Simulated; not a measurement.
# C8Sc6Rh2, PBE: a self-consistent calculation at fixed positions

Program: an electronic-structure code (development build), plane waves with its own PAW datasets. The cell matches entry 1536110 of the Crystallography Open Database, at 1.046 times its volume per atom.

## Input

Lengths are in Å, energies in eV and positions fractional. Keys for the starting density, mixing and convergence are left out.

```yaml
crystal:
  lattice:
    - [5.686745, 0.0, 0.0]
    - [2.843372, -6.222161, 0.0]
    - [1.575113, 0.0, -5.464253]
  atoms:
    - { symbol: C, position: [0.2888, 0.2596, 0.9222] }
    - { symbol: C, position: [0.4516, 0.2596, 0.0778] }
    - { symbol: C, position: [0.7112, 0.7404, 0.0778] }
    - { symbol: C, position: [0.5484, 0.7404, 0.9222] }
    - { symbol: Sc, position: [0.3101, 0.3798, 0.5] }
    - { symbol: Sc, position: [0.6899, 0.6202, 0.5] }
    - { symbol: Sc, position: [0.7575, 0.0, 0.7575] }
    - { symbol: Sc, position: [0.2425, 0.0, 0.2425] }
    - { symbol: C, position: [0.0494, 0.742, 0.4205] }
    - { symbol: C, position: [0.2086, 0.742, 0.5795] }
    - { symbol: C, position: [0.9506, 0.258, 0.5795] }
    - { symbol: C, position: [0.7914, 0.258, 0.4205] }
    - { symbol: Rh, position: [0.26674, 0.0, 0.73315] }
    - { symbol: Rh, position: [0.73326, 0.0, 0.26685] }
    - { symbol: Sc, position: [0.18895, 0.6221, 0.0] }
    - { symbol: Sc, position: [0.81105, 0.3779, 0.0] }
kpoints:
  mp_grid: { grid: [4, 3, 4], shift: [0.0, 0.5, 0.0] }
magnetization:
  spin_polarized: false
scf:
  occupations: { method: fermi_dirac }
  lower_state_search: "off"
hamiltonian:
  pseudopotentials: { kind: paw }
  xc: pbe
basis:
  ecutwfc: 420
```

## Result

- Free energy: -27636.1798 eV per cell, -1727.2612 eV per atom (its zero depends on the PAW datasets)
- Energy extrapolated to zero smearing: -27636.0927 eV per cell
- Valence electrons: 132
- k-points at the start of the run: 26
- Spin: not polarised

Electrons near each atom are the smooth valence density's integral over a sphere (radii in Å: C 1.06, Sc 1.40, Rh 1.40). The spheres may overlap, only waves up to 11 Å⁻¹ are summed, and the values aren't ionic charges.

| Atom | Electrons |
|---|---|
| C 1 | 4.06 |
| C 2 | 4.06 |
| C 3 | 4.06 |
| C 4 | 4.06 |
| Sc 5 | 9.77 |
| Sc 6 | 9.77 |
| Sc 7 | 9.82 |
| Sc 8 | 9.82 |
| C 9 | 4.06 |
| C 10 | 4.06 |
| C 11 | 4.06 |
| C 12 | 4.06 |
| Rh 13 | 16.48 |
| Rh 14 | 16.48 |
| Sc 15 | 9.76 |
| Sc 16 | 9.76 |

Long-wave Fourier components of the smooth valence density, as its integral over the cell times exp(-iG·r), in electrons:

| h k l | d, Å | Re | Im |
|---|---|---|---|
| 0 1 0 | 6.222 | 20.3 | 0.00 |
| 0 0 1 | 5.464 | -2.16 | 0.00 |
| 1 0 0 | 5.003 | -1.97 | 0.00 |
| 1 1 0 | 5.003 | -1.97 | 0.00 |
| 1 0 1 | 4.268 | 13.7 | 0.00 |
| 1 1 1 | 4.268 | 13.7 | 0.00 |
| 0 1 1 | 4.106 | -2.01 | 0.00 |
| 0 1 -1 | 4.106 | -2.01 | 0.00 |
| 1 2 0 | 3.304 | -1.84 | 0.00 |
| 1 -1 0 | 3.304 | -1.84 | 0.00 |
| 1 0 -1 | 3.297 | -12.7 | 0.00 |
| 1 1 -1 | 3.297 | -12.7 | 0.00 |
| 0 2 0 | 3.111 | 17.1 | 0.00 |
| 1 2 1 | 3.064 | -6.65 | 0.00 |

This state isn't known to be the ground state.
